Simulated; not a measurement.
# P8Cu2, PBEsol: a self-consistent calculation at fixed positions

Program: an electronic-structure code (development build), plane waves with its own PAW datasets. The cell is a known structure type with other elements put in, at an estimated volume. It was generated, and needn't be a real material.

## Input

Lengths are in Å, energies in eV and positions fractional. Keys for the starting density, mixing and convergence are left out.

```yaml
crystal:
  lattice:
    - [5.047825, 0.0, 0.0]
    - [0.0, 4.989928, 0.0]
    - [-1.112003, 0.0, 7.301094]
  atoms:
    - { symbol: P, position: [0.7481, 0.2928, 0.7461] }
    - { symbol: P, position: [0.2519, 0.7928, 0.7539] }
    - { symbol: P, position: [0.2519, 0.7072, 0.2539] }
    - { symbol: P, position: [0.7481, 0.2072, 0.2461] }
    - { symbol: P, position: [0.6036, 0.8904, 0.4013] }
    - { symbol: P, position: [0.3964, 0.3904, 0.0987] }
    - { symbol: P, position: [0.3964, 0.1096, 0.5987] }
    - { symbol: P, position: [0.6036, 0.6096, 0.9013] }
    - { symbol: Cu, position: [0.0, 0.0, 0.0] }
    - { symbol: Cu, position: [0.0, 0.5, 0.5] }
kpoints:
  mp_grid: { grid: [4, 4, 3], shift: [0.0, 0.5, 0.5] }
magnetization:
  spin_polarized: false
scf:
  occupations: { method: fermi_dirac }
  lower_state_search: "off"
hamiltonian:
  pseudopotentials: { kind: paw }
  xc: pbesol
basis:
  ecutwfc: 420
```

## Result

- Free energy: -19097.3958 eV per cell, -1909.7396 eV per atom (its zero depends on the PAW datasets)
- Energy extrapolated to zero smearing: -19097.3273 eV per cell
- Valence electrons: 78
- k-points at the start of the run: 14
- Spin: not polarised

Electrons near each atom are the smooth valence density's integral over a sphere (radii in Å: P 1.39, Cu 1.40). The spheres may overlap, only waves up to 11 Å⁻¹ are summed, and the values aren't ionic charges.

| Atom | Electrons |
|---|---|
| P 1 | 4.75 |
| P 2 | 4.75 |
| P 3 | 4.75 |
| P 4 | 4.75 |
| P 5 | 4.90 |
| P 6 | 4.90 |
| P 7 | 4.90 |
| P 8 | 4.90 |
| Cu 9 | 18.32 |
| Cu 10 | 18.32 |

Long-wave Fourier components of the smooth valence density, as its integral over the cell times exp(-iG·r), in electrons:

| h k l | d, Å | Re | Im |
|---|---|---|---|
| 1 0 0 | 4.990 | 23.2 | 0.00 |
| 0 1 1 | 4.120 | 25.6 | 0.00 |
| 0 1 -1 | 4.120 | 25.6 | 0.00 |
| 0 0 2 | 3.651 | 24.8 | 0.00 |
| 1 1 0 | 3.529 | 5.39 | 0.00 |
| 1 -1 0 | 3.529 | -5.39 | 0.00 |
| 1 1 -1 | 3.318 | 30.0 | 0.00 |
| 1 -1 -1 | 3.318 | 30.0 | 0.00 |
| 1 0 -2 | 3.184 | 32.0 | 0.00 |
| 1 1 1 | 3.052 | 36.8 | 0.00 |
| 1 -1 1 | 3.052 | 36.8 | 0.00 |
| 0 1 2 | 2.946 | -4.27 | 0.00 |
| 0 1 -2 | 2.946 | 4.27 | 0.00 |
| 1 0 2 | 2.755 | 23.5 | 0.00 |

This state isn't known to be the ground state.
